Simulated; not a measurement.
# B2Ni4, a composed functional +U: a self-consistent calculation at fixed positions

Program: an electronic-structure code (development build), plane waves with its own PAW datasets. The cell is a known structure type with other elements put in, at an estimated volume. It was generated, and needn't be a real material.

## Input

Lengths are in Å, energies in eV and positions fractional. Keys for the starting density, mixing and convergence are left out.

```yaml
crystal:
  lattice:
    - [-2.516215, 2.516215, 2.143844]
    - [2.516215, -2.516215, 2.143844]
    - [2.516215, 2.516215, -2.143844]
  atoms:
    - { symbol: B, position: [0.25, 0.25, 0.0] }
    - { symbol: B, position: [0.75, 0.75, 0.0] }
    - { symbol: Ni, position: [0.6692, 0.1692, 0.8384] }
    - { symbol: Ni, position: [0.1692, 0.3308, 0.5] }
    - { symbol: Ni, position: [0.3308, 0.8308, 0.1616] }
    - { symbol: Ni, position: [0.8308, 0.6692, 0.5] }
kpoints:
  mp_grid: { grid: [6, 6, 5], shift: [0.0, 0.0, 0.0] }
magnetization:
  spin_polarized: false
scf:
  occupations: { method: fermi_dirac, width: 0.1006 }
  lower_state_search: "off"
hamiltonian:
  pseudopotentials: { kind: paw }
  xc: { exchange: { slater: 0.78, pbe: 0.22 }, correlation: lyp }
  hubbard:
    projectors: all-electron-ortho-atomic
    sites: [{ species: Ni, l: d, u: 3.46, j: 0.72 }]
basis:
  ecutwfc: 420
```

## Result

- Free energy: -23350.5292 eV per cell, -3891.7549 eV per atom (its zero depends on the PAW datasets)
- Energy extrapolated to zero smearing: -23350.4689 eV per cell
- Valence electrons: 78
- k-points at the start of the run: 55
- Spin: not polarised

Electrons near each atom are the smooth valence density's integral over a sphere (radii in Å: B 1.15, Ni 1.38). The spheres may overlap, only waves up to 11 Å⁻¹ are summed, and the values aren't ionic charges.

| Atom | Electrons |
|---|---|
| B 1 | 2.99 |
| B 2 | 2.99 |
| Ni 3 | 18.28 |
| Ni 4 | 18.28 |
| Ni 5 | 18.28 |
| Ni 6 | 18.28 |

Eigenvalues of the Hubbard occupation matrices (for one spin):

- Ni 3 3d: 0.86 0.88 0.88 0.91 0.91
- Ni 4 3d: 0.86 0.88 0.88 0.91 0.91
- Ni 5 3d: 0.86 0.88 0.88 0.91 0.91
- Ni 6 3d: 0.86 0.88 0.88 0.91 0.91

Long-wave Fourier components of the smooth valence density, as its integral over the cell times exp(-iG·r), in electrons:

| h k l | d, Å | Re | Im |
|---|---|---|---|
| 0 0 1 | 3.558 | -10.5 | 0.00 |
| 1 -1 0 | 3.558 | -10.5 | 0.00 |
| 1 -1 1 | 2.516 | -24.3 | 0.00 |
| 1 -1 -1 | 2.516 | -24.3 | 0.00 |
| 1 1 -1 | 2.144 | 43.0 | 0.00 |
| 0 1 1 | 1.993 | 31.0 | 0.00 |
| 0 1 -2 | 1.993 | -31.0 | 0.00 |
| 1 0 1 | 1.993 | -31.0 | 0.00 |
| 1 0 -2 | 1.993 | 31.0 | 0.00 |
| 2 -1 0 | 1.993 | 31.0 | 0.00 |
| 1 -2 0 | 1.993 | -31.0 | 0.00 |
| 1 -2 1 | 1.993 | 31.0 | 0.00 |
| 2 -1 -1 | 1.993 | -31.0 | 0.00 |
| 0 2 -1 | 1.836 | -9.76 | 0.00 |

This state isn't known to be the ground state.
